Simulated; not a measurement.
# O2N6Si8, r2SCAN: a self-consistent calculation at fixed positions

Program: an electronic-structure code (development build), plane waves with its own PAW datasets. The cell is a known structure type with other elements put in, then strained and with its atoms displaced. It was generated, and needn't be a real material.

## Input

Lengths are in Å, energies in eV and positions fractional. Keys for the starting density, mixing and convergence are left out.

```yaml
crystal:
  lattice:
    - [1.447069, 2.533035, -0.002984]
    - [-1.521235, 2.575855, -0.006111]
    - [0.02446, -0.041074, 23.307927]
  atoms:
    - { symbol: O, position: [0.356462, 0.361037, 0.252793] }
    - { symbol: O, position: [0.680638, 0.694149, 0.750256] }
    - { symbol: "N", position: [0.017428, 0.019824, 0.996408] }
    - { symbol: "N", position: [0.029356, 0.993749, 0.497863] }
    - { symbol: Si, position: [0.001583, 0.021354, 0.161232] }
    - { symbol: Si, position: [0.072994, 0.97604, 0.657681] }
    - { symbol: Si, position: [0.994075, 0.018244, 0.343854] }
    - { symbol: Si, position: [0.028122, 0.000745, 0.842879] }
    - { symbol: Si, position: [0.3958, 0.310757, 0.054045] }
    - { symbol: Si, position: [0.674717, 0.663497, 0.553995] }
    - { symbol: Si, position: [0.378787, 0.307148, 0.445428] }
    - { symbol: Si, position: [0.673221, 0.637615, 0.943469] }
    - { symbol: "N", position: [0.62201, 0.657949, 0.108445] }
    - { symbol: "N", position: [0.381219, 0.272793, 0.603716] }
    - { symbol: "N", position: [0.702685, 0.639661, 0.395656] }
    - { symbol: "N", position: [0.312508, 0.316286, 0.895475] }
kpoints:
  mp_grid: { grid: [7, 7, 1], shift: [0.5, 0.5, 0.0] }
magnetization:
  spin_polarized: false
scf:
  occupations: { method: fermi_dirac }
  lower_state_search: "off"
hamiltonian:
  pseudopotentials: { kind: paw }
  xc: r2scan
basis:
  ecutwfc: 500
```

## Result

- Free energy: -8541.5396 eV per cell, -533.8462 eV per atom (its zero depends on the PAW datasets)
- Energy extrapolated to zero smearing: -8541.4051 eV per cell
- Valence electrons: 74
- k-points at the start of the run: 25
- Spin: not polarised

Electrons near each atom are the smooth valence density's integral over a sphere (radii in Å: O 0.95, N 1.02, Si 1.40). The spheres may overlap, only waves up to 11 Å⁻¹ are summed, and the values aren't ionic charges.

| Atom | Electrons |
|---|---|
| O 1 | 5.28 |
| O 2 | 5.27 |
| N 3 | 4.96 |
| N 4 | 4.98 |
| Si 5 | 3.24 |
| Si 6 | 3.23 |
| Si 7 | 3.28 |
| Si 8 | 3.29 |
| Si 9 | 3.75 |
| Si 10 | 3.88 |
| Si 11 | 3.97 |
| Si 12 | 4.03 |
| N 13 | 5.00 |
| N 14 | 5.03 |
| N 15 | 5.05 |
| N 16 | 5.08 |

Long-wave Fourier components of the smooth valence density, as its integral over the cell times exp(-iG·r), in electrons:

| h k l | d, Å | Re | Im |
|---|---|---|---|
| 0 0 1 | 23.308 | -0.30 | -0.06 |
| 0 0 2 | 11.654 | 7.88 | 0.73 |
| 0 0 3 | 7.769 | -0.26 | 0.49 |
| 0 0 4 | 5.827 | -0.52 | 0.81 |
| 0 0 5 | 4.662 | -0.17 | 0.71 |
| 0 0 6 | 3.885 | -9.76 | 1.32 |
| 0 0 7 | 3.330 | 1.05 | 0.07 |
| 0 0 8 | 2.913 | 18.8 | -0.14 |
| 0 1 0 | 2.599 | -2.02 | -0.67 |
| 0 0 9 | 2.590 | -0.43 | -0.40 |
| 0 1 -1 | 2.584 | 0.62 | -2.48 |
| 0 1 1 | 2.582 | -1.50 | 2.06 |
| 1 1 0 | 2.554 | -2.53 | -1.14 |
| 1 1 -1 | 2.539 | -0.53 | 2.01 |

This state isn't known to be the ground state.
